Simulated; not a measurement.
# F8Se2Na2, r2SCAN: a self-consistent calculation at fixed positions

Program: an electronic-structure code (development build), plane waves with its own PAW datasets. The cell is a known structure type with other elements put in, then strained and with its atoms displaced. It was generated, and needn't be a real material.

## Input

Lengths are in Å, energies in eV and positions fractional. Keys for the starting density, mixing and convergence are left out.

```yaml
crystal:
  lattice:
    - [-0.011168, 5.632571, 0.042034]
    - [5.731996, -0.011168, -0.080257]
    - [2.936905, 2.77064, -5.26046]
  atoms:
    - { symbol: F, position: [0.785275, 0.28451, 0.731403] }
    - { symbol: F, position: [0.291338, 0.441214, 0.730289] }
    - { symbol: F, position: [0.467564, 0.984967, 0.737364] }
    - { symbol: F, position: [0.947491, 0.81266, 0.738562] }
    - { symbol: F, position: [0.749109, 0.53262, 0.229193] }
    - { symbol: F, position: [0.208992, 0.715701, 0.256416] }
    - { symbol: F, position: [0.036972, 0.225259, 0.227208] }
    - { symbol: F, position: [0.563376, 0.051105, 0.262599] }
    - { symbol: Se, position: [0.524791, 0.963197, 0.003876] }
    - { symbol: Se, position: [0.01531, 0.472605, 0.990642] }
    - { symbol: Na, position: [0.228796, 0.267743, 0.499864] }
    - { symbol: Na, position: [0.753807, 0.734738, 0.519385] }
kpoints:
  mp_grid: { grid: [4, 4, 4], shift: [0.0, 0.5, 0.0] }
magnetization:
  spin_polarized: false
scf:
  occupations: { method: fermi_dirac }
  lower_state_search: "off"
hamiltonian:
  pseudopotentials: { kind: paw }
  xc: r2scan
basis:
  ecutwfc: 500
```

## Result

- Free energy: -20410.6246 eV per cell, -1700.8854 eV per atom (its zero depends on the PAW datasets)
- Energy extrapolated to zero smearing: -20410.4899 eV per cell
- Valence electrons: 106
- k-points at the start of the run: 32
- Spin: not polarised

Electrons near each atom are the smooth valence density's integral over a sphere (radii in Å: F 0.96, Se 1.40, Na 1.40). The spheres may overlap, only waves up to 11 Å⁻¹ are summed, and the values aren't ionic charges.

| Atom | Electrons |
|---|---|
| F 1 | 6.73 |
| F 2 | 6.74 |
| F 3 | 6.71 |
| F 4 | 6.71 |
| F 5 | 6.74 |
| F 6 | 6.74 |
| F 7 | 6.88 |
| F 8 | 6.67 |
| Se 9 | 15.40 |
| Se 10 | 16.30 |
| Na 11 | 8.27 |
| Na 12 | 8.24 |

Long-wave Fourier components of the smooth valence density, as its integral over the cell times exp(-iG·r), in electrons:

| h k l | d, Å | Re | Im |
|---|---|---|---|
| 0 0 1 | 5.239 | 9.72 | 1.60 |
| 0 1 1 | 5.089 | 1.09 | 1.42 |
| 1 0 0 | 4.992 | 2.78 | 3.03 |
| 0 1 0 | 4.968 | -0.81 | -1.96 |
| 1 0 1 | 4.930 | -0.15 | 0.48 |
| 1 -1 0 | 4.024 | -22.1 | 8.22 |
| 1 1 1 | 4.010 | -23.0 | -5.01 |
| 1 -1 -1 | 3.240 | -33.0 | 1.69 |
| 1 1 2 | 3.199 | -36.5 | -4.15 |
| 1 1 0 | 3.170 | -36.7 | 0.16 |
| 1 -1 1 | 3.145 | -32.2 | 10.2 |
| 0 1 2 | 3.021 | -2.78 | 3.10 |
| 1 0 -1 | 2.989 | 0.59 | 2.12 |
| 1 0 2 | 2.949 | 2.95 | -1.34 |

This state isn't known to be the ground state.
